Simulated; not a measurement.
# O7Er8Se4, PBE: a self-consistent calculation at fixed positions

Program: an electronic-structure code (development build), plane waves with its own PAW datasets. The cell is a crystal's, with a point defect. It was generated, and needn't be a real material.

## Input

Lengths are in Å, energies in eV and positions fractional. Keys for the starting density, mixing and convergence are left out.

```yaml
crystal:
  lattice:
    - [5.805452, 3.311942, 0.042416]
    - [-3.900435, 6.676077, 0.118732]
    - [-0.015071, 0.113196, 6.686679]
  atoms:
    - { symbol: O, position: [0.166776, 0.242957, 0.599874] }
    - { symbol: O, position: [0.134748, 0.708005, 0.638711] }
    - { symbol: O, position: [0.650831, 0.012122, 0.64076] }
    - { symbol: O, position: [0.342697, 0.481902, 0.369325] }
    - { symbol: O, position: [0.352604, 0.975011, 0.407529] }
    - { symbol: O, position: [0.846133, 0.244063, 0.359364] }
    - { symbol: O, position: [0.857419, 0.755113, 0.385085] }
    - { symbol: Er, position: [0.166407, 0.262841, 0.249295], spin: 3.0 }
    - { symbol: Er, position: [0.154215, 0.692595, 0.27812], spin: 3.0 }
    - { symbol: Er, position: [0.642021, 0.991401, 0.26834], spin: 3.0 }
    - { symbol: Er, position: [0.688299, 0.497621, 0.287086], spin: 3.0 }
    - { symbol: Er, position: [0.318077, 0.508477, 0.73306], spin: 3.0 }
    - { symbol: Er, position: [0.339584, 0.003877, 0.742834], spin: 3.0 }
    - { symbol: Er, position: [0.835537, 0.250189, 0.726329], spin: 3.0 }
    - { symbol: Er, position: [0.829707, 0.758247, 0.692221], spin: 3.0 }
    - { symbol: Se, position: [0.011216, 0.000336, 0.013512] }
    - { symbol: Se, position: [0.988847, 0.519796, 0.969889] }
    - { symbol: Se, position: [0.52765, 0.241347, 0.999903] }
    - { symbol: Se, position: [0.481518, 0.75074, 0.971343] }
kpoints:
  mp_grid: { grid: [3, 3, 3], shift: [0.5, 0.5, 0.5] }
magnetization:
  spin_polarized: true
scf:
  occupations: { method: fermi_dirac }
hamiltonian:
  pseudopotentials: { kind: paw }
  xc: pbe
basis:
  ecutwfc: 420
```

## Result

- Free energy: -122577.1474 eV per cell, -6451.4288 eV per atom (its zero depends on the PAW datasets)
- Energy extrapolated to zero smearing: -122576.9150 eV per cell
- Valence electrons: 282
- k-points at the start of the run: 14
- Spin: collinear

Electrons near each atom are the smooth valence density's integral over a sphere (radii in Å: O 0.95, Er 1.40, Se 1.40). The spheres may overlap, only waves up to 11 Å⁻¹ are summed, and the values aren't ionic charges. The spin moments are the program's own, from other spheres that don't overlap.

| Atom | Electrons | Spin moment, μB |
|---|---|---|
| O 1 | 5.62 | 0.07 |
| O 2 | 5.73 | 0.06 |
| O 3 | 5.68 | 0.06 |
| O 4 | 5.70 | 0.03 |
| O 5 | 5.62 | 0.07 |
| O 6 | 5.64 | 0.03 |
| O 7 | 5.74 | 0.03 |
| Er 8 | 19.95 | 2.73 |
| Er 9 | 20.06 | 2.71 |
| Er 10 | 19.95 | 2.73 |
| Er 11 | 19.93 | 2.60 |
| Er 12 | 20.08 | 2.67 |
| Er 13 | 20.02 | 2.78 |
| Er 14 | 19.93 | 2.67 |
| Er 15 | 20.19 | 2.70 |
| Se 16 | 15.20 | 0.05 |
| Se 17 | 15.33 | 0.02 |
| Se 18 | 15.29 | 0.02 |
| Se 19 | 15.28 | 0.02 |

Long-wave Fourier components of the smooth valence density, as its integral over the cell times exp(-iG·r), in electrons:

| h k l | d, Å | Re | Im |
|---|---|---|---|
| 0 1 0 | 7.729 | -1.67 | 1.52 |
| 0 0 1 | 6.684 | 6.58 | 0.14 |
| 1 0 0 | 6.683 | 5.94 | -4.17 |
| 0 1 1 | 5.136 | -2.86 | 3.67 |
| 1 -1 0 | 5.082 | -17.4 | 8.04 |
| 1 1 0 | 5.029 | -13.7 | 11.9 |
| 0 1 -1 | 4.979 | 5.35 | -13.9 |
| 1 0 1 | 4.757 | 0.27 | -3.96 |
| 1 0 -1 | 4.695 | -8.67 | -2.32 |
| 1 1 1 | 4.078 | 8.86 | -3.84 |
| 1 -1 -1 | 4.066 | -0.78 | 1.16 |
| 1 -1 1 | 4.025 | -5.37 | -6.13 |
| 1 1 -1 | 3.961 | 6.80 | -9.44 |
| 0 2 0 | 3.864 | -0.98 | -12.4 |

This state isn't known to be the ground state. An open f shell has many self-consistent states, and a run often ends in a higher one.
